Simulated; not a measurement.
# Sb2O7Li6, r2SCAN: a self-consistent calculation at fixed positions

Program: an electronic-structure code (development build), plane waves with its own PAW datasets. The cell is a crystal's, with a point defect. It was generated, and needn't be a real material.

## Input

Lengths are in Å, energies in eV and positions fractional. Keys for the starting density, mixing and convergence are left out.

```yaml
crystal:
  lattice:
    - [5.025363, -0.0279, -0.014413]
    - [-0.032963, 5.900359, 0.005082]
    - [-1.632784, 0.013047, 4.710598]
  atoms:
    - { symbol: Sb, position: [0.987533, 0.141346, 0.238506] }
    - { symbol: Sb, position: [0.016048, 0.874732, 0.745224] }
    - { symbol: O, position: [0.228042, 0.095765, 0.012013] }
    - { symbol: O, position: [0.780098, 0.112589, 0.516676] }
    - { symbol: O, position: [0.759479, 0.896781, 0.000682] }
    - { symbol: O, position: [0.211848, 0.898117, 0.497137] }
    - { symbol: O, position: [0.246616, 0.366762, 0.48263] }
    - { symbol: O, position: [0.241005, 0.644825, 0.965595] }
    - { symbol: O, position: [0.744207, 0.662136, 0.502469] }
    - { symbol: Li, position: [0.999409, 0.617666, 0.251536] }
    - { symbol: Li, position: [0.005226, 0.372137, 0.745563] }
    - { symbol: Li, position: [0.494463, 0.14854, 0.763954] }
    - { symbol: Li, position: [0.492183, 0.842981, 0.254348] }
    - { symbol: Li, position: [0.48782, 0.425129, 0.242063] }
    - { symbol: Li, position: [0.520393, 0.571849, 0.758292] }
kpoints:
  mp_grid: { grid: [4, 3, 4], shift: [0.5, 0.0, 0.0] }
magnetization:
  spin_polarized: false
scf:
  occupations: { method: methfessel_paxton, width: 0.2653 }
  lower_state_search: "off"
hamiltonian:
  pseudopotentials: { kind: paw }
  xc: r2scan
total_charge: -1
basis:
  ecutwfc: 500
```

## Result

- Free energy: -18204.7557 eV per cell, -1213.6504 eV per atom (its zero depends on the PAW datasets)
- Energy extrapolated to zero smearing: -18204.7478 eV per cell
- Valence electrons: 91
- k-points at the start of the run: 24
- Spin: not polarised

Electrons near each atom are the smooth valence density's integral over a sphere (radii in Å: Sb 1.40, O 0.95, Li 1.40). The spheres may overlap, only waves up to 11 Å⁻¹ are summed, and the values aren't ionic charges.

| Atom | Electrons |
|---|---|
| Sb 1 | 14.19 |
| Sb 2 | 14.74 |
| O 3 | 5.96 |
| O 4 | 5.91 |
| O 5 | 5.86 |
| O 6 | 5.98 |
| O 7 | 5.84 |
| O 8 | 5.87 |
| O 9 | 5.85 |
| Li 10 | 3.43 |
| Li 11 | 3.47 |
| Li 12 | 3.43 |
| Li 13 | 4.01 |
| Li 14 | 3.35 |
| Li 15 | 3.36 |

Long-wave Fourier components of the smooth valence density, as its integral over the cell times exp(-iG·r), in electrons:

| h k l | d, Å | Re | Im |
|---|---|---|---|
| 0 1 0 | 5.900 | 19.1 | 3.97 |
| 1 0 0 | 4.743 | 22.0 | -5.51 |
| 0 0 1 | 4.706 | -4.61 | 0.62 |
| 1 0 -1 | 4.082 | -1.81 | -4.86 |
| 1 -1 0 | 3.715 | 16.7 | 4.28 |
| 0 1 1 | 3.682 | -8.20 | 3.31 |
| 1 1 0 | 3.679 | 11.5 | 2.14 |
| 0 1 -1 | 3.676 | 15.1 | 2.14 |
| 1 -1 -1 | 3.373 | -14.2 | 3.45 |
| 1 1 -1 | 3.341 | 11.9 | -0.33 |
| 0 2 0 | 2.950 | 0.35 | -3.67 |
| 1 0 1 | 2.897 | 0.19 | -4.11 |
| 1 -1 1 | 2.605 | 10.1 | 1.70 |
| 1 1 1 | 2.595 | -10.4 | 3.39 |

This state isn't known to be the ground state.
